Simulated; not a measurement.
# Ag2F6Rb2, PBE: a self-consistent calculation at fixed positions

Program: an electronic-structure code (development build), plane waves with its own PAW datasets. The cell is strained, with displaced atoms. It was generated, and needn't be a real material.

## Input

Lengths are in Å, energies in eV and positions fractional. Keys for the starting density, mixing and convergence are left out.

```yaml
crystal:
  lattice:
    - [-3.161805, 3.181277, 4.237916]
    - [3.193104, -3.19466, 4.271455]
    - [3.163862, 3.196717, -4.247962]
  atoms:
    - { symbol: Ag, position: [0.52172, 0.016066, 0.518341] }
    - { symbol: Ag, position: [0.060027, 0.526996, 0.536844] }
    - { symbol: F, position: [0.729049, 0.249224, 0.487092] }
    - { symbol: F, position: [0.250076, 0.753871, 0.524197] }
    - { symbol: Rb, position: [0.243198, 0.257137, 0.014588] }
    - { symbol: Rb, position: [0.724098, 0.737474, 0.982535] }
    - { symbol: F, position: [0.725679, 0.250691, 0.968934] }
    - { symbol: F, position: [0.212801, 0.268195, 0.478459] }
    - { symbol: F, position: [0.259675, 0.769396, 0.017027] }
    - { symbol: F, position: [0.758759, 0.759825, 0.529595] }
kpoints:
  mp_grid: { grid: [4, 4, 4], shift: [0.0, 0.5, 0.5] }
magnetization:
  spin_polarized: false
scf:
  occupations: { method: fermi_dirac }
  lower_state_search: "off"
hamiltonian:
  pseudopotentials: { kind: paw }
  xc: pbe
basis:
  ecutwfc: 420
```

## Result

- Free energy: -26566.3085 eV per cell, -2656.6308 eV per atom (its zero depends on the PAW datasets)
- Energy extrapolated to zero smearing: -26566.2625 eV per cell
- Valence electrons: 98
- k-points at the start of the run: 32
- Spin: not polarised

Electrons near each atom are the smooth valence density's integral over a sphere (radii in Å: Ag 1.40, F 0.96, Rb 1.40). The spheres may overlap, only waves up to 11 Å⁻¹ are summed, and the values aren't ionic charges.

| Atom | Electrons |
|---|---|
| Ag 1 | 18.05 |
| Ag 2 | 18.46 |
| F 3 | 6.67 |
| F 4 | 6.75 |
| Rb 5 | 7.45 |
| Rb 6 | 7.45 |
| F 7 | 6.67 |
| F 8 | 6.72 |
| F 9 | 6.66 |
| F 10 | 6.64 |

Long-wave Fourier components of the smooth valence density, as the integral over the cell of the density times exp(-iG·r), in electrons:

| h k l | d, Å | Re | Im |
|---|---|---|---|
| 0 1 -1 | 5.111 | 3.03 | 0.77 |
| 0 1 0 | 5.111 | -0.02 | 1.05 |
| 1 0 0 | 5.096 | -2.18 | -3.65 |
| 1 0 -1 | 5.075 | 0.87 | 1.91 |
| 0 0 1 | 4.504 | -30.8 | 6.73 |
| 1 -1 0 | 4.501 | -31.3 | 4.61 |
| 1 1 -1 | 4.255 | 30.4 | -9.37 |
| 1 -1 1 | 3.189 | 23.1 | -9.49 |
| 1 -1 -1 | 3.178 | 23.7 | 0.26 |
| 0 2 -1 | 3.103 | -23.3 | 2.71 |
| 1 1 0 | 3.098 | -20.9 | 9.04 |
| 1 1 -2 | 3.088 | -23.1 | -0.07 |
| 2 0 -1 | 3.080 | -21.4 | 10.2 |
| 1 -2 1 | 2.707 | 4.00 | 3.66 |

This state isn't known to be the ground state.
